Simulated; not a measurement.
# SrN2C, a composed functional: a self-consistent calculation at fixed positions

Program: an electronic-structure code (development build), plane waves with its own PAW datasets. The cell is strained, with displaced atoms. It was generated, and needn't be a real material.

## Input

Lengths are in Å, energies in eV and positions fractional. Keys for the starting density, mixing and convergence are left out.

```yaml
crystal:
  lattice:
    - [1.916862, 3.470424, -0.005683]
    - [-1.879311, 3.448745, 0.020125]
    - [-1.924366, 1.152864, 5.006086]
  atoms:
    - { symbol: Sr, position: [0.505905, 0.002105, 0.507213] }
    - { symbol: "N", position: [0.084641, 0.841113, 0.245933] }
    - { symbol: "N", position: [0.916683, 0.148287, 0.752213] }
    - { symbol: C, position: [0.008854, 0.997842, 0.992441] }
kpoints:
  mp_grid: { grid: [6, 6, 4], shift: [0.0, 0.0, 0.0] }
magnetization:
  spin_polarized: false
scf:
  occupations: { method: fermi_dirac }
  lower_state_search: "off"
hamiltonian:
  pseudopotentials: { kind: paw }
  xc: { exchange: { pbe: 0.35, b88: 0.65 }, correlation: pbe }
basis:
  ecutwfc: 420
```

## Result

- Free energy: -4576.7039 eV per cell, -1144.1760 eV per atom (its zero depends on the PAW datasets)
- Energy extrapolated to zero smearing: -4576.7039 eV per cell
- Valence electrons: 24
- k-points at the start of the run: 76
- Spin: not polarised

Electrons near each atom are the smooth valence density's integral over a sphere (radii in Å: Sr 1.40, N 1.02, C 1.06). The spheres may overlap, only waves up to 11 Å⁻¹ are summed, and the values aren't ionic charges.

| Atom | Electrons |
|---|---|
| Sr 1 | 8.11 |
| N 2 | 5.27 |
| N 3 | 5.42 |
| C 4 | 5.23 |

Long-wave Fourier components of the smooth valence density, as the integral over the cell of the density times exp(-iG·r), in electrons:

| h k l | d, Å | Re | Im |
|---|---|---|---|
| 0 0 1 | 4.990 | -3.95 | 0.43 |
| 1 1 0 | 3.367 | 4.07 | 0.36 |
| 1 0 0 | 3.256 | 3.67 | 0.05 |
| 0 1 1 | 3.244 | 3.43 | 0.70 |
| 1 1 1 | 3.145 | 10.4 | -0.33 |
| 1 0 -1 | 3.064 | 10.7 | -0.23 |
| 0 1 0 | 3.014 | 10.9 | 0.09 |
| 1 1 -1 | 2.535 | 3.01 | -0.24 |
| 0 1 2 | 2.498 | 2.16 | -0.32 |
| 0 0 2 | 2.495 | -0.59 | -0.24 |
| 1 0 1 | 2.482 | 2.44 | -0.29 |
| 1 1 2 | 2.269 | -6.26 | 0.37 |
| 1 0 -2 | 2.241 | -5.94 | -0.34 |
| 0 1 -1 | 2.206 | -5.61 | -0.30 |

This state isn't known to be the ground state.
